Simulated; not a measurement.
# Ta2S6Ag2, PBE: a self-consistent calculation at fixed positions

Program: an electronic-structure code (development build), plane waves with its own PAW datasets. The cell is strained, with displaced atoms. It was generated, and needn't be a real material.

## Input

Lengths are in Å, energies in eV and positions fractional. Keys for the starting density, mixing and convergence are left out.

```yaml
crystal:
  lattice:
    - [3.454002, 0.032984, -0.02181]
    - [1.658302, -7.207961, -0.024719]
    - [0.050066, -0.015225, -7.95684]
  atoms:
    - { symbol: Ta, position: [0.290198, 0.448529, 0.76157] }
    - { symbol: Ta, position: [0.73891, 0.50645, 0.233428] }
    - { symbol: S, position: [0.862512, 0.229261, 0.749308] }
    - { symbol: S, position: [0.137821, 0.756893, 0.243307] }
    - { symbol: Ag, position: [0.053265, 0.969069, 0.527834] }
    - { symbol: Ag, position: [0.9377, 0.036533, 0.999914] }
    - { symbol: S, position: [0.711632, 0.627994, 0.604076] }
    - { symbol: S, position: [0.388451, 0.349731, 0.072981] }
    - { symbol: S, position: [0.272805, 0.340743, 0.393805] }
    - { symbol: S, position: [0.643811, 0.668066, 0.953075] }
kpoints:
  mp_grid: { grid: [5, 3, 3], shift: [0.0, 0.0, 0.0] }
magnetization:
  spin_polarized: false
scf:
  occupations: { method: fermi_dirac }
  lower_state_search: "off"
hamiltonian:
  pseudopotentials: { kind: paw }
  xc: pbe
basis:
  ecutwfc: 420
```

## Result

- Free energy: -40462.2288 eV per cell, -4046.2229 eV per atom (its zero depends on the PAW datasets)
- Energy extrapolated to zero smearing: -40462.2023 eV per cell
- Valence electrons: 100
- k-points at the start of the run: 23
- Spin: not polarised

Electrons near each atom are the smooth valence density's integral over a sphere (radii in Å: Ta 1.40, S 1.32, Ag 1.40). The spheres may overlap, only waves up to 11 Å⁻¹ are summed, and the values aren't ionic charges.

| Atom | Electrons |
|---|---|
| Ta 1 | 11.28 |
| Ta 2 | 11.43 |
| S 3 | 5.66 |
| S 4 | 5.37 |
| Ag 5 | 17.83 |
| Ag 6 | 17.93 |
| S 7 | 5.36 |
| S 8 | 5.63 |
| S 9 | 5.44 |
| S 10 | 5.29 |

Long-wave Fourier components of the smooth valence density, as its integral over the cell times exp(-iG·r), in electrons:

| h k l | d, Å | Re | Im |
|---|---|---|---|
| 0 0 1 | 7.956 | 3.95 | 2.26 |
| 0 1 0 | 7.223 | 1.15 | -3.95 |
| 0 1 1 | 5.359 | 3.28 | -2.09 |
| 0 1 -1 | 5.338 | -6.70 | -9.75 |
| 0 0 2 | 3.978 | 11.9 | -6.75 |
| 0 2 0 | 3.612 | 28.8 | 2.60 |
| 0 1 2 | 3.491 | 39.7 | -0.86 |
| 0 1 -2 | 3.479 | 33.9 | 5.15 |
| 1 0 0 | 3.373 | 21.6 | 1.33 |
| 1 1 0 | 3.344 | 26.2 | 0.14 |
| 0 2 1 | 3.294 | 0.39 | -8.85 |
| 0 2 -1 | 3.284 | -1.13 | -11.9 |
| 1 0 1 | 3.119 | 2.00 | 11.0 |
| 1 1 1 | 3.098 | -3.49 | 6.13 |

This state isn't known to be the ground state.
